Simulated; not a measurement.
# Si8Na8, r2SCAN: a self-consistent calculation at fixed positions

Program: an electronic-structure code (development build), plane waves with its own PAW datasets. The cell is a slab in vacuum. It was generated, and needn't be a real material.

## Input

Lengths are in Å, energies in eV and positions fractional. Keys for the starting density, mixing and convergence are left out.

```yaml
crystal:
  lattice:
    - [13.223253, 0.0, 0.0]
    - [0.993942, -6.778769, 0.0]
    - [0.0, 0.0, 12.124821]
  atoms:
    - { symbol: Si, position: [0.056918, 0.046008, 0.308281] }
    - { symbol: Si, position: [0.935584, 0.788342, 0.322278] }
    - { symbol: Si, position: [0.406923, 0.81822, 0.274276] }
    - { symbol: Si, position: [0.535086, 0.064987, 0.285336] }
    - { symbol: Si, position: [0.873768, 0.115122, 0.295783] }
    - { symbol: Si, position: [0.970534, 0.923067, 0.152596] }
    - { symbol: Si, position: [0.586368, 0.739644, 0.302477] }
    - { symbol: Si, position: [0.216752, 0.408406, 0.081416] }
    - { symbol: Na, position: [0.74184, 0.846506, 0.134828] }
    - { symbol: Na, position: [0.990737, 0.398809, 0.173582] }
    - { symbol: Na, position: [0.441298, 0.471705, 0.099539] }
    - { symbol: Na, position: [0.188112, 0.920395, 0.060616] }
    - { symbol: Na, position: [0.183821, 0.652633, 0.301315] }
    - { symbol: Na, position: [0.681938, 0.3409, 0.183845] }
    - { symbol: Na, position: [0.276613, 0.20175, 0.291066] }
    - { symbol: Na, position: [0.495655, 0.981421, 0.043987] }
kpoints:
  mp_grid: { grid: [2, 3, 1], shift: [0.5, 0.0, 0.0] }
magnetization:
  spin_polarized: false
scf:
  occupations: { method: fermi_dirac }
  lower_state_search: "off"
hamiltonian:
  pseudopotentials: { kind: paw }
  xc: r2scan
basis:
  ecutwfc: 500
```

## Result

- Free energy: -17012.3110 eV per cell, -1063.2694 eV per atom (its zero depends on the PAW datasets)
- Energy extrapolated to zero smearing: -17012.1303 eV per cell
- Valence electrons: 104
- k-points at the start of the run: 3
- Spin: not polarised

Electrons near each atom are the smooth valence density's integral over a sphere (radii in Å: Si 1.40, Na 1.40). The spheres may overlap, only waves up to 11 Å⁻¹ are summed, and the values aren't ionic charges.

| Atom | Electrons |
|---|---|
| Si 1 | 3.23 |
| Si 2 | 3.30 |
| Si 3 | 3.07 |
| Si 4 | 3.14 |
| Si 5 | 3.34 |
| Si 6 | 3.32 |
| Si 7 | 3.22 |
| Si 8 | 2.76 |
| Na 9 | 8.18 |
| Na 10 | 8.21 |
| Na 11 | 8.21 |
| Na 12 | 8.15 |
| Na 13 | 8.21 |
| Na 14 | 8.20 |
| Na 15 | 8.23 |
| Na 16 | 8.16 |

Long-wave Fourier components of the smooth valence density, as the integral over the cell of the density times exp(-iG·r), in electrons:

| h k l | d, Å | Re | Im |
|---|---|---|---|
| 1 0 0 | 13.083 | -2.48 | -10.4 |
| 0 0 1 | 12.125 | 30.4 | -76.0 |
| 1 0 1 | 8.893 | -13.0 | -3.29 |
| 1 0 -1 | 8.893 | -3.97 | 1.64 |
| 0 1 0 | 6.779 | 8.97 | 1.65 |
| 2 0 0 | 6.542 | -0.04 | -7.02 |
| 1 1 0 | 6.411 | -1.68 | 3.45 |
| 0 0 2 | 6.062 | -23.7 | -24.9 |
| 0 1 1 | 5.917 | 2.29 | -1.60 |
| 0 1 -1 | 5.917 | 4.80 | 2.25 |
| 2 0 1 | 5.757 | -1.62 | 0.37 |
| 2 0 -1 | 5.757 | 8.46 | -5.35 |
| 1 -1 0 | 5.691 | -1.30 | 0.17 |
| 1 1 1 | 5.667 | 2.47 | -0.31 |

This state isn't known to be the ground state.
